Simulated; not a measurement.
# Tl8Ta4, a composed functional: a self-consistent calculation at fixed positions

Program: an electronic-structure code (development build), plane waves with its own PAW datasets. The cell is a known structure type with other elements put in, at an estimated volume. It was generated, and needn't be a real material.

## Input

Lengths are in Å, energies in eV and positions fractional. Keys for the starting density, mixing and convergence are left out.

```yaml
crystal:
  lattice:
    - [5.984132, 0.0, 0.0]
    - [-2.992066, 5.182416, 0.0]
    - [0.0, 0.0, 9.795751]
  atoms:
    - { symbol: Tl, position: [0.833, 0.666, 0.25] }
    - { symbol: Tl, position: [0.167, 0.833, 0.75] }
    - { symbol: Tl, position: [0.334, 0.167, 0.25] }
    - { symbol: Tl, position: [0.167, 0.334, 0.75] }
    - { symbol: Tl, position: [0.833, 0.167, 0.25] }
    - { symbol: Tl, position: [0.666, 0.833, 0.75] }
    - { symbol: Ta, position: [0.3333, 0.6667, 0.063] }
    - { symbol: Ta, position: [0.6666, 0.3333, 0.563] }
    - { symbol: Ta, position: [0.3333, 0.6667, 0.437] }
    - { symbol: Ta, position: [0.6667, 0.3334, 0.937] }
    - { symbol: Tl, position: [0.0, 0.0, 0.0] }
    - { symbol: Tl, position: [0.0, 0.0, 0.5] }
kpoints:
  mp_grid: { grid: [4, 4, 2], shift: [0.0, 0.0, 0.5] }
magnetization:
  spin_polarized: false
scf:
  occupations: { method: fermi_dirac }
  lower_state_search: "off"
hamiltonian:
  pseudopotentials: { kind: paw }
  xc: { exchange: { b88: 0.77, pbe: 0.23 }, correlation: lda }
basis:
  ecutwfc: 420
```

## Result

- Free energy: -132747.6613 eV per cell, -11062.3051 eV per atom (its zero depends on the PAW datasets)
- Energy extrapolated to zero smearing: -132747.5012 eV per cell
- Valence electrons: 156
- k-points at the start of the run: 10
- Spin: not polarised

Electrons near each atom are the smooth valence density's integral over a sphere (radii in Å: Tl 1.40, Ta 1.40). The spheres may overlap, only waves up to 11 Å⁻¹ are summed, and the values aren't ionic charges.

| Atom | Electrons |
|---|---|
| Tl 1 | 11.43 |
| Tl 2 | 11.43 |
| Tl 3 | 11.43 |
| Tl 4 | 11.43 |
| Tl 5 | 11.43 |
| Tl 6 | 11.43 |
| Ta 7 | 10.72 |
| Ta 8 | 10.72 |
| Ta 9 | 10.72 |
| Ta 10 | 10.72 |
| Tl 11 | 11.44 |
| Tl 12 | 11.44 |

Long-wave Fourier components of the smooth valence density, as its integral over the cell times exp(-iG·r), in electrons:

| h k l | d, Å | Re | Im |
|---|---|---|---|
| 0 1 0 | 5.182 | 10.6 | 0.00 |
| 1 0 0 | 5.182 | 10.6 | 0.00 |
| 1 -1 0 | 5.182 | 10.5 | -0.01 |
| 0 0 2 | 4.898 | -12.6 | 0.00 |
| 0 1 1 | 4.581 | -4.30 | 0.00 |
| 0 1 -1 | 4.581 | 4.29 | 0.00 |
| 1 0 1 | 4.581 | 4.30 | 0.00 |
| 1 0 -1 | 4.581 | -4.29 | 0.00 |
| 1 -1 1 | 4.581 | -4.30 | 0.00 |
| 1 -1 -1 | 4.581 | 4.30 | 0.00 |
| 0 1 2 | 3.560 | -2.59 | 0.00 |
| 0 1 -2 | 3.560 | -2.59 | 0.00 |
| 1 0 2 | 3.560 | -2.59 | 0.00 |
| 1 0 -2 | 3.560 | -2.59 | 0.00 |

This state isn't known to be the ground state.
